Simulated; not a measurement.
# Co2O2, PBE: a self-consistent calculation at fixed positions

Program: an electronic-structure code (development build), plane waves with its own PAW datasets. The cell is a known structure type with other elements put in, at an estimated volume. It was generated, and needn't be a real material.

## Input

Lengths are in Å, energies in eV and positions fractional. Keys for the starting density, mixing and convergence are left out.

```yaml
crystal:
  lattice:
    - [4.20611163, 2.10305582, 2.10305582]
    - [2.10305582, 4.20611163, 2.10305582]
    - [2.10305582, 2.10305582, 4.20611163]
  atoms:
    - { symbol: Co, position: [0.0, 0.0, 0.0], spin: 3.0 }
    - { symbol: Co, position: [0.5, 0.5, 0.5], spin: -3.0 }
    - { symbol: O, position: [0.25, 0.25, 0.25] }
    - { symbol: O, position: [0.75, 0.75, 0.75] }
kpoints:
  mp_grid: { grid: [7, 7, 7], shift: [0.0, 0.0, 0.0] }
magnetization:
  spin_polarized: true
scf:
  occupations: { method: gaussian, width: 0.0251 }
hamiltonian:
  pseudopotentials: { kind: paw }
  xc: pbe
basis:
  ecutwfc: 420
```

## Result

- Free energy: -11384.4922 eV per cell, -2846.1230 eV per atom (its zero depends on the PAW datasets)
- Energy extrapolated to zero smearing: -11384.4906 eV per cell
- Valence electrons: 46
- k-points at the start of the run: 44
- Spin: collinear
- Total spin moment of the cell: about 0.0 μB

Electrons near each atom are the smooth valence density's integral over a sphere (radii in Å: Co 1.39, O 0.95). The spheres may overlap, only waves up to 11 Å⁻¹ are summed, and the values aren't ionic charges. The spin moments are the program's own, from other spheres that don't overlap.

| Atom | Electrons | Spin moment, μB |
|---|---|---|
| Co 1 | 16.62 | 2.36 |
| Co 2 | 16.62 | -2.36 |
| O 3 | 5.69 | 0.00 |
| O 4 | 5.69 | 0.00 |

Long-wave Fourier components of the smooth valence density, as its integral over the cell times exp(-iG·r), in electrons:

| h k l | d, Å | Re | Im |
|---|---|---|---|
| 2 2 2 | 2.428 | 14.6 | 0.00 |
| 0 1 1 | 2.428 | 14.6 | 0.00 |
| 1 0 1 | 2.428 | 14.6 | 0.00 |
| 1 1 0 | 2.428 | 14.6 | 0.00 |
| 1 1 2 | 2.103 | 26.4 | 0.00 |
| 1 2 1 | 2.103 | 26.4 | 0.00 |
| 2 1 1 | 2.103 | 26.4 | 0.00 |
| 2 3 3 | 1.487 | 17.7 | 0.00 |
| 3 2 3 | 1.487 | 17.7 | 0.00 |
| 3 3 2 | 1.487 | 17.7 | 0.00 |
| 0 1 -1 | 1.487 | 17.6 | 0.00 |
| 1 -1 0 | 1.487 | 17.6 | 0.00 |
| 1 0 -1 | 1.487 | 17.6 | 0.00 |
| 3 3 4 | 1.268 | 8.94 | 0.00 |

This state isn't known to be the ground state.
